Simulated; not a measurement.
# F6LaTl2Ru, a composed functional +U: a self-consistent calculation at fixed positions

Program: an electronic-structure code (development build), plane waves with its own PAW datasets. The cell is a known structure type with other elements put in, then strained and with its atoms displaced. It was generated, and needn't be a real material.

## Input

Lengths are in Å, energies in eV and positions fractional. Keys for the starting density, mixing and convergence are left out.

```yaml
crystal:
  lattice:
    - [0.033776, 4.438927, 4.438953]
    - [4.481595, 0.022276, 4.450453]
    - [4.450199, 4.419031, 0.053672]
  atoms:
    - { symbol: F, position: [0.780231, 0.240442, 0.231347] }
    - { symbol: F, position: [0.238139, 0.767617, 0.239305] }
    - { symbol: F, position: [0.228959, 0.759451, 0.772966] }
    - { symbol: F, position: [0.772273, 0.250598, 0.750113] }
    - { symbol: F, position: [0.236398, 0.227558, 0.762498] }
    - { symbol: F, position: [0.760581, 0.762584, 0.234337] }
    - { symbol: La, position: [0.490746, 0.501066, 0.506397] }
    - { symbol: Tl, position: [0.26253, 0.243767, 0.250788] }
    - { symbol: Tl, position: [0.760329, 0.750816, 0.746419] }
    - { symbol: Ru, position: [0.000846, 0.006705, 0.98802] }
kpoints:
  mp_grid: { grid: [4, 4, 4], shift: [0.0, 0.0, 0.0] }
magnetization:
  spin_polarized: false
scf:
  occupations: { method: tetrahedron }
  lower_state_search: "off"
hamiltonian:
  pseudopotentials: { kind: paw }
  xc: { exchange: r2scan, correlation: pbe }
  hubbard:
    projectors: all-electron-ortho-atomic
    sites: [{ species: Ru, l: d, u: 4.34, j: 0.85 }]
basis:
  ecutwfc: 500
```

## Result

- Free energy: -39930.8259 eV per cell, -3993.0826 eV per atom (its zero depends on the PAW datasets)
- Valence electrons: 95
- k-points at the start of the run: 36
- Spin: not polarised

Electrons near each atom are the smooth valence density's integral over a sphere (radii in Å: F 0.96, La 1.40, Tl 1.40, Ru 1.40). The spheres may overlap, only waves up to 11 Å⁻¹ are summed, and the values aren't ionic charges.

| Atom | Electrons |
|---|---|
| F 1 | 6.75 |
| F 2 | 6.75 |
| F 3 | 6.77 |
| F 4 | 6.77 |
| F 5 | 6.78 |
| F 6 | 6.75 |
| La 7 | 8.17 |
| Tl 8 | 11.15 |
| Tl 9 | 11.15 |
| Ru 10 | 15.03 |

Eigenvalues of the Hubbard occupation matrices (for one spin):

- Ru 10 4d: 0.16 0.17 0.99 0.99 0.99

Long-wave Fourier components of the smooth valence density, as its integral over the cell times exp(-iG·r), in electrons:

| h k l | d, Å | Re | Im |
|---|---|---|---|
| 1 1 1 | 5.155 | 8.62 | 0.26 |
| 0 1 0 | 5.121 | 9.20 | -0.49 |
| 1 0 0 | 5.104 | 10.2 | -0.57 |
| 0 0 1 | 5.073 | 8.85 | 1.26 |
| 0 1 1 | 4.449 | 12.8 | -0.01 |
| 1 0 1 | 4.418 | 12.7 | 1.86 |
| 1 1 0 | 4.417 | 12.7 | -1.21 |
| 1 2 1 | 3.158 | 17.9 | -2.26 |
| 2 1 1 | 3.139 | 17.7 | -1.65 |
| 1 1 2 | 3.135 | 17.6 | 1.93 |
| 1 -1 0 | 3.134 | 17.8 | -0.83 |
| 1 0 -1 | 3.112 | 17.7 | -2.11 |
| 0 1 -1 | 3.109 | 17.4 | 0.02 |
| 1 2 2 | 2.693 | 5.14 | 0.85 |

This state isn't known to be the ground state.
